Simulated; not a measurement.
# Tb6Pd4, PBE: a self-consistent calculation at fixed positions

Program: an electronic-structure code (development build), plane waves with its own PAW datasets. The cell is disordered. It was generated, and needn't be a real material.

## Input

Lengths are in Å, energies in eV and positions fractional. Keys for the starting density, mixing and convergence are left out.

```yaml
crystal:
  lattice:
    - [6.671645, -0.010808, -0.123753]
    - [-0.467946, 5.780658, 0.07199]
    - [0.991626, 0.723785, 6.596452]
  atoms:
    - { symbol: Tb, position: [0.19114, 0.927998, 0.048387] }
    - { symbol: Tb, position: [0.516257, 0.025102, 0.645907] }
    - { symbol: Pd, position: [0.915623, 0.386964, 0.132914] }
    - { symbol: Pd, position: [0.57381, 0.613814, 0.923616] }
    - { symbol: Pd, position: [0.827795, 0.076662, 0.902734] }
    - { symbol: Pd, position: [0.853047, 0.380842, 0.521247] }
    - { symbol: Tb, position: [0.214474, 0.422703, 0.775187] }
    - { symbol: Tb, position: [0.296786, 0.45619, 0.290953] }
    - { symbol: Tb, position: [0.069377, 0.968248, 0.520866] }
    - { symbol: Tb, position: [0.719315, 0.773383, 0.279658] }
kpoints:
  mp_grid: { grid: [3, 3, 3], shift: [0.5, 0.0, 0.5] }
magnetization:
  spin_polarized: false
scf:
  occupations: { method: fermi_dirac }
  lower_state_search: "off"
hamiltonian:
  pseudopotentials: { kind: paw }
  xc: pbe
basis:
  ecutwfc: 420
```

## Result

- Free energy: -87526.0924 eV per cell, -8752.6092 eV per atom (its zero depends on the PAW datasets)
- Energy extrapolated to zero smearing: -87523.7320 eV per cell
- Valence electrons: 186
- k-points at the start of the run: 14
- Spin: not polarised

Electrons near each atom are the smooth valence density's integral over a sphere (radii in Å: Tb 1.40, Pd 1.40). The spheres may overlap, only waves up to 11 Å⁻¹ are summed, and the values aren't ionic charges.

| Atom | Electrons |
|---|---|
| Tb 1 | 16.97 |
| Tb 2 | 16.98 |
| Pd 3 | 17.30 |
| Pd 4 | 17.17 |
| Pd 5 | 17.30 |
| Pd 6 | 17.27 |
| Tb 7 | 16.96 |
| Tb 8 | 16.97 |
| Tb 9 | 16.97 |
| Tb 10 | 16.98 |

Long-wave Fourier components of the smooth valence density, as its integral over the cell times exp(-iG·r), in electrons:

| h k l | d, Å | Re | Im |
|---|---|---|---|
| 0 0 1 | 6.605 | 7.18 | 1.37 |
| 1 0 0 | 6.585 | 17.3 | 6.14 |
| 0 1 0 | 5.739 | -2.75 | -6.34 |
| 1 0 1 | 5.027 | 0.40 | -11.6 |
| 0 1 1 | 4.615 | 9.11 | 26.2 |
| 1 -1 0 | 4.553 | 7.10 | 26.0 |
| 1 0 -1 | 4.369 | -7.12 | 12.3 |
| 1 1 0 | 4.131 | 1.28 | -17.8 |
| 0 1 -1 | 4.096 | -18.9 | -8.64 |
| 1 1 1 | 3.813 | 5.93 | -4.53 |
| 1 -1 1 | 3.751 | 1.71 | 1.28 |
| 1 -1 -1 | 3.746 | 15.7 | 22.6 |
| 0 0 2 | 3.303 | 7.04 | -1.52 |
| 2 0 0 | 3.292 | -18.8 | -0.18 |

This state isn't known to be the ground state.
